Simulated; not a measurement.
# GeS4KLi2, a composed functional: a self-consistent calculation at fixed positions

Program: an electronic-structure code (development build), plane waves with its own PAW datasets. The cell is a known structure type with other elements put in, at an estimated volume. It was generated, and needn't be a real material.

## Input

Lengths are in Å, energies in eV and positions fractional. Keys for the starting density, mixing and convergence are left out.

```yaml
crystal:
  lattice:
    - [-3.28976, 3.28976, 3.897727]
    - [3.28976, -3.28976, 3.897727]
    - [3.28976, 3.28976, -3.897727]
  atoms:
    - { symbol: Ge, position: [0.5, 0.5, 0.0] }
    - { symbol: S, position: [0.14205, 0.53335, 0.0] }
    - { symbol: S, position: [0.46665, 0.46665, 0.6087] }
    - { symbol: S, position: [0.53335, 0.14205, 0.0] }
    - { symbol: S, position: [0.85795, 0.85795, 0.3913] }
    - { symbol: K, position: [0.0, 0.0, 0.0] }
    - { symbol: Li, position: [0.75, 0.25, 0.5] }
    - { symbol: Li, position: [0.25, 0.75, 0.5] }
kpoints:
  mp_grid: { grid: [4, 4, 4], shift: [0.5, 0.5, 0.5] }
magnetization:
  spin_polarized: false
scf:
  occupations: { method: fermi_dirac, width: 0.0129 }
  lower_state_search: "off"
hamiltonian:
  pseudopotentials: { kind: paw }
  xc: { exchange: r2scan, correlation: pbesol }
basis:
  ecutwfc: 500
```

## Result

- Free energy: -9907.4951 eV per cell, -1238.4369 eV per atom (its zero depends on the PAW datasets)
- Energy extrapolated to zero smearing: -9907.4921 eV per cell
- Valence electrons: 53
- k-points at the start of the run: 11
- Spin: not polarised

Electrons near each atom are the smooth valence density's integral over a sphere (radii in Å: Ge 1.40, S 1.32, K 1.40, Li 1.40). The spheres may overlap, only waves up to 11 Å⁻¹ are summed, and the values aren't ionic charges.

| Atom | Electrons |
|---|---|
| Ge 1 | 13.39 |
| S 2 | 5.36 |
| S 3 | 5.36 |
| S 4 | 5.36 |
| S 5 | 5.36 |
| K 6 | 7.86 |
| Li 7 | 2.75 |
| Li 8 | 2.75 |

Long-wave Fourier components of the smooth valence density, as its integral over the cell times exp(-iG·r), in electrons:

| h k l | d, Å | Re | Im |
|---|---|---|---|
| 1 0 -1 | 5.028 | -7.97 | 0.00 |
| 0 1 0 | 5.028 | -7.97 | 0.00 |
| 0 1 -1 | 5.028 | -7.97 | 0.00 |
| 1 0 0 | 5.028 | -7.97 | 0.00 |
| 0 0 1 | 4.652 | 15.8 | 0.00 |
| 1 -1 0 | 4.652 | 15.8 | 0.00 |
| 1 1 -1 | 3.898 | 5.98 | 0.00 |
| 1 -1 1 | 3.290 | 9.77 | 0.00 |
| 1 -1 -1 | 3.290 | 9.77 | 0.00 |
| 2 0 -1 | 2.988 | 17.7 | -8.40 |
| 0 2 -1 | 2.988 | 17.7 | -8.40 |
| 1 1 0 | 2.988 | 17.7 | 8.40 |
| 1 1 -2 | 2.988 | 17.7 | 8.40 |
| 1 0 -2 | 2.753 | -3.23 | -4.68 |

This state isn't known to be the ground state.
